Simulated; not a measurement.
# Cu2Bi2Ba2, HSE06: a self-consistent calculation at fixed positions

Program: an electronic-structure code (development build), plane waves with its own PAW datasets. The cell is strained, with displaced atoms. It was generated, and needn't be a real material.

## Input

Lengths are in Å, energies in eV and positions fractional. Keys for the starting density, mixing and convergence are left out.

```yaml
crystal:
  lattice:
    - [4.861663, 0.04484, -0.06009]
    - [-2.391998, 4.183809, -0.013291]
    - [-0.120002, -0.099931, 9.546161]
  atoms:
    - { symbol: Cu, position: [0.34197, 0.674008, 0.749046], spin: 1.0 }
    - { symbol: Cu, position: [0.667344, 0.334557, 0.252111], spin: 1.0 }
    - { symbol: Bi, position: [0.330344, 0.66163, 0.24822] }
    - { symbol: Bi, position: [0.666598, 0.338382, 0.751994] }
    - { symbol: Ba, position: [0.985536, 0.99239, 0.000467] }
    - { symbol: Ba, position: [0.991947, 0.991586, 0.499342] }
kpoints:
  mp_grid: { grid: [3, 3, 1], shift: [0, 0, 0] }
magnetization:
  spin_polarized: true
scf:
  occupations: { method: fermi_dirac }
hamiltonian:
  pseudopotentials: { kind: paw }
  xc: hse06
basis:
  ecutwfc: 420
```

## Result

The hybrid ran on the mesh above. Its free energy and density were then corrected to a 4×4×2 mesh, by adding the change that a PBE run showed between the two meshes.

- Free energy: -49961.8563 eV per cell, -8326.9760 eV per atom (its zero depends on the PAW datasets)
- Valence electrons: 88
- k-points at the start of the run: 5
- Spin: collinear, with every site's spin moment under 0.01 μB

Electrons near each atom are the smooth valence density's integral over a sphere (radii in Å: Cu 1.40, Bi 1.40, Ba 1.40). The spheres may overlap, only waves up to 11 Å⁻¹ are summed, and the values aren't ionic charges.

| Atom | Electrons |
|---|---|
| Cu 1 | 18.32 |
| Cu 2 | 18.32 |
| Bi 3 | 12.95 |
| Bi 4 | 12.95 |
| Ba 5 | 7.35 |
| Ba 6 | 7.35 |

Long-wave Fourier components of the smooth valence density, as the integral over the cell of the density times exp(-iG·r), in electrons:

| h k l | d, Å | Re | Im |
|---|---|---|---|
| 0 0 1 | 9.543 | -0.02 | -0.06 |
| 0 0 2 | 4.771 | -44.6 | 0.29 |
| 1 0 0 | 4.241 | -16.8 | 1.18 |
| 0 1 0 | 4.205 | -16.3 | 0.98 |
| 1 -1 0 | 4.175 | -15.7 | 0.16 |
| 1 0 -1 | 3.922 | -9.77 | 1.12 |
| 0 1 -1 | 3.877 | 11.0 | -0.66 |
| 1 -1 -1 | 3.841 | 10.4 | 0.11 |
| 1 0 1 | 3.831 | 10.0 | -0.90 |
| 0 1 1 | 3.819 | -11.1 | 0.78 |
| 1 -1 1 | 3.810 | -10.3 | 0.51 |
| 1 0 -2 | 3.221 | 32.6 | 0.27 |
| 0 1 -2 | 3.187 | 30.1 | 0.10 |
| 0 0 3 | 3.181 | 0.28 | -0.09 |

This state isn't known to be the ground state.
